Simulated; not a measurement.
# K4HgP2, a composed functional: a self-consistent calculation at fixed positions

Program: an electronic-structure code (development build), plane waves with its own PAW datasets. The cell is strained, with displaced atoms. It was generated, and needn't be a real material.

## Input

Lengths are in Å, energies in eV and positions fractional. Keys for the starting density, mixing and convergence are left out.

```yaml
crystal:
  lattice:
    - [2.857997, 5.047369, -0.018511]
    - [-2.971954, 5.113162, -0.108915]
    - [0.181337, -3.503497, 9.244743]
  atoms:
    - { symbol: K, position: [0.405914, 0.373651, 0.14689] }
    - { symbol: K, position: [0.544514, 0.612861, 0.811165] }
    - { symbol: Hg, position: [0.992948, 0.012999, 0.995045] }
    - { symbol: P, position: [0.074457, 0.095751, 0.295689] }
    - { symbol: P, position: [0.917862, 0.904057, 0.722652] }
    - { symbol: K, position: [0.206644, 0.262668, 0.631815] }
    - { symbol: K, position: [0.821047, 0.77333, 0.365644] }
kpoints:
  mp_grid: { grid: [2, 2, 1], shift: [0, 0, 0] }
magnetization:
  spin_polarized: false
scf:
  occupations: { method: gaussian, width: 0.1877 }
hamiltonian:
  pseudopotentials: { kind: paw }
  xc:
    exchange: pbe
    correlation: pbe
    exx: { coeff: 0.309, omega: 0.119 }
basis:
  ecutwfc: 420
```

## Result

The hybrid ran on the mesh above. Its free energy and density were then corrected to a 4×4×2 mesh, by adding the change that a PBE run showed between the two meshes.

- Free energy: -21487.6086 eV per cell, -3069.6584 eV per atom (its zero depends on the PAW datasets)
- Valence electrons: 66
- k-points at the start of the run: 4
- Spin: not polarised

Electrons near each atom are the smooth valence density's integral over a sphere (radii in Å: K 1.40, Hg 1.40, P 1.39). The spheres may overlap, only waves up to 11 Å⁻¹ are summed, and the values aren't ionic charges.

| Atom | Electrons |
|---|---|
| K 1 | 7.81 |
| K 2 | 7.83 |
| Hg 3 | 18.58 |
| P 4 | 4.18 |
| P 5 | 4.30 |
| K 6 | 7.84 |
| K 7 | 7.83 |

Long-wave Fourier components of the smooth valence density, as its integral over the cell times exp(-iG·r), in electrons:

| h k l | d, Å | Re | Im |
|---|---|---|---|
| 0 0 1 | 9.197 | 13.7 | 1.63 |
| 1 1 -1 | 5.016 | 18.3 | -2.19 |
| 0 1 0 | 4.983 | 13.2 | -1.84 |
| 1 0 0 | 4.939 | 15.7 | -1.46 |
| 0 1 -1 | 4.848 | 11.9 | -0.73 |
| 1 1 0 | 4.728 | 12.3 | 2.94 |
| 1 0 -1 | 4.685 | 4.58 | 1.50 |
| 0 0 2 | 4.598 | 1.51 | -0.04 |
| 1 1 -2 | 4.138 | 3.71 | -2.70 |
| 1 0 1 | 4.080 | 7.20 | -2.07 |
| 0 1 1 | 4.027 | 7.93 | -3.52 |
| 0 1 -2 | 3.822 | 32.3 | -6.83 |
| 1 1 1 | 3.692 | 31.0 | 1.84 |
| 1 0 -2 | 3.682 | 29.5 | -3.12 |

This state isn't known to be the ground state.
